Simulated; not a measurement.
# Cu4O4H4F4, PBE +U: a self-consistent calculation at fixed positions

Program: an electronic-structure code (development build), plane waves with its own PAW datasets. The cell is a known structure type with other elements put in, at an estimated volume. It was generated, and needn't be a real material.

## Input

Lengths are in Å, energies in eV and positions fractional. Keys for the starting density, mixing and convergence are left out.

```yaml
crystal:
  lattice:
    - [10.05916384, 0.0, 0.0]
    - [0.0, 3.0611211, 0.0]
    - [0.0, 0.0, 4.63864416]
  atoms:
    - { symbol: Cu, position: [0.13816, 0.75, 0.5313], spin: 1.0 }
    - { symbol: Cu, position: [0.36184, 0.25, 0.0313], spin: 1.0 }
    - { symbol: Cu, position: [0.63816, 0.75, 0.9687], spin: 1.0 }
    - { symbol: Cu, position: [0.86184, 0.25, 0.4687], spin: 1.0 }
    - { symbol: O, position: [0.449, 0.75, 0.787] }
    - { symbol: O, position: [0.051, 0.25, 0.287] }
    - { symbol: O, position: [0.949, 0.75, 0.713] }
    - { symbol: O, position: [0.551, 0.25, 0.213] }
    - { symbol: H, position: [0.9394, 0.75, 0.9029] }
    - { symbol: H, position: [0.5606, 0.25, 0.4029] }
    - { symbol: H, position: [0.4394, 0.75, 0.5971] }
    - { symbol: H, position: [0.0606, 0.25, 0.0971] }
    - { symbol: F, position: [0.204, 0.25, 0.774] }
    - { symbol: F, position: [0.296, 0.75, 0.274] }
    - { symbol: F, position: [0.704, 0.25, 0.726] }
    - { symbol: F, position: [0.796, 0.75, 0.226] }
kpoints:
  mp_grid: { grid: [2, 6, 4], shift: [0.5, 0.5, 0.0] }
magnetization:
  spin_polarized: true
scf:
  occupations: { method: gaussian, width: 0.2947 }
hamiltonian:
  pseudopotentials: { kind: paw }
  xc: pbe
  hubbard:
    projectors: all-electron-ortho-atomic
    sites: [{ species: Cu, l: d, u_eff: 1.71 }]
basis:
  ecutwfc: 420
```

## Result

- Free energy: -32059.8980 eV per cell, -2003.7436 eV per atom (its zero depends on the PAW datasets)
- Energy extrapolated to zero smearing: -32059.7628 eV per cell
- Valence electrons: 132
- k-points at the start of the run: 9
- Spin: collinear
- Total spin moment of the cell: about 4.0 μB

Electrons near each atom are the smooth valence density's integral over a sphere (radii in Å: Cu 1.40, O 0.95, H 0.66, F 0.96). The spheres may overlap, only waves up to 11 Å⁻¹ are summed, and the values aren't ionic charges. The spin moments are the program's own, from other spheres that don't overlap.

| Atom | Electrons | Spin moment, μB |
|---|---|---|
| Cu 1 | 18.78 | 0.66 |
| Cu 2 | 18.78 | 0.66 |
| Cu 3 | 18.78 | 0.66 |
| Cu 4 | 18.78 | 0.66 |
| O 5 | 5.92 | 0.07 |
| O 6 | 5.92 | 0.07 |
| O 7 | 5.92 | 0.07 |
| O 8 | 5.92 | 0.07 |
| H 9 | 1.29 | 0.00 |
| H 10 | 1.29 | 0.00 |
| H 11 | 1.29 | 0.00 |
| H 12 | 1.29 | 0.00 |
| F 13 | 6.73 | 0.11 |
| F 14 | 6.73 | 0.11 |
| F 15 | 6.73 | 0.11 |
| F 16 | 6.73 | 0.11 |

Long-wave Fourier components of the smooth valence density, as its integral over the cell times exp(-iG·r), in electrons:

| h k l | d, Å | Re | Im |
|---|---|---|---|
| 2 0 0 | 5.030 | -13.0 | 0.00 |
| 1 0 1 | 4.212 | -42.7 | 0.00 |
| 1 0 -1 | 4.212 | -42.7 | 0.00 |
| 2 0 1 | 3.410 | 12.0 | 0.00 |
| 2 0 -1 | 3.410 | -12.0 | 0.00 |
| 3 0 1 | 2.717 | 42.5 | 0.00 |
| 3 0 -1 | 2.717 | 42.5 | 0.00 |
| 2 1 0 | 2.615 | 31.5 | 0.00 |
| 2 -1 0 | 2.615 | -31.5 | 0.00 |
| 0 1 1 | 2.555 | -7.44 | 0.00 |
| 0 1 -1 | 2.555 | 7.44 | 0.00 |
| 4 0 0 | 2.515 | -37.8 | 0.00 |
| 1 1 1 | 2.476 | -41.5 | 0.00 |
| 1 1 -1 | 2.476 | -41.5 | 0.00 |

This state isn't known to be the ground state.
